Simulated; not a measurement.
# Te2, PBE: a self-consistent calculation at fixed positions

Program: an electronic-structure code (development build), plane waves with its own PAW datasets. The system is an isolated atom, molecule or cluster in a periodic box.

## Input

Lengths are in Å, energies in eV and positions fractional. Keys for the starting density, mixing and convergence are left out.

```yaml
crystal:
  lattice:
    - [8.564082, 0.0, 0.0]
    - [0.0, 10.97514, 0.0]
    - [0.0, 0.0, 9.049038]
  atoms:
    - { symbol: Te, position: [0.540658405, 0.621442118, 0.559441808], spin: 1.0 }
    - { symbol: Te, position: [0.459341595, 0.378557882, 0.440558192], spin: 1.0 }
kpoints:
  mp_grid: { grid: [1, 1, 1], shift: [0.0, 0.0, 0.0] }
magnetization:
  spin_polarized: true
scf:
  occupations: { method: fermi_dirac }
hamiltonian:
  pseudopotentials: { kind: paw }
  xc: pbe
basis:
  ecutwfc: 420
```

## Result

- Free energy: -13957.8577 eV per cell, -6978.9288 eV per atom (its zero depends on the PAW datasets)
- Energy extrapolated to zero smearing: -13957.8434 eV per cell
- Valence electrons: 32
- k-points at the start of the run: 1
- Spin: collinear
- Total spin moment of the cell: about 1.9 μB

Electrons near each atom are the smooth valence density's integral over a sphere (radii in Å: Te 1.40). The spheres may overlap, only waves up to 11 Å⁻¹ are summed, and the values aren't ionic charges. The spin moments are the program's own, from other spheres that don't overlap.

| Atom | Electrons | Spin moment, μB |
|---|---|---|
| Te 1 | 13.85 | 0.54 |
| Te 2 | 13.85 | 0.54 |

Long-wave Fourier components of the smooth valence density, as its integral over the cell times exp(-iG·r), in electrons:

| h k l | d, Å | Re | Im |
|---|---|---|---|
| 0 1 0 | 10.975 | -22.1 | 0.00 |
| 0 0 1 | 9.049 | -27.7 | 0.00 |
| 1 0 0 | 8.564 | -28.5 | 0.00 |
| 0 1 1 | 6.982 | 12.1 | 0.00 |
| 0 1 -1 | 6.982 | 26.2 | 0.00 |
| 1 1 0 | 6.752 | 14.9 | 0.00 |
| 1 -1 0 | 6.752 | 24.6 | 0.00 |
| 1 0 1 | 6.220 | 22.3 | 0.00 |
| 1 0 -1 | 6.220 | 27.3 | 0.00 |
| 0 2 0 | 5.488 | 1.33 | 0.00 |
| 1 1 1 | 5.411 | -4.84 | 0.00 |
| 1 1 -1 | 5.411 | -21.1 | 0.00 |
| 1 -1 1 | 5.411 | -26.0 | 0.00 |
| 1 -1 -1 | 5.411 | -16.8 | 0.00 |

This state isn't known to be the ground state.
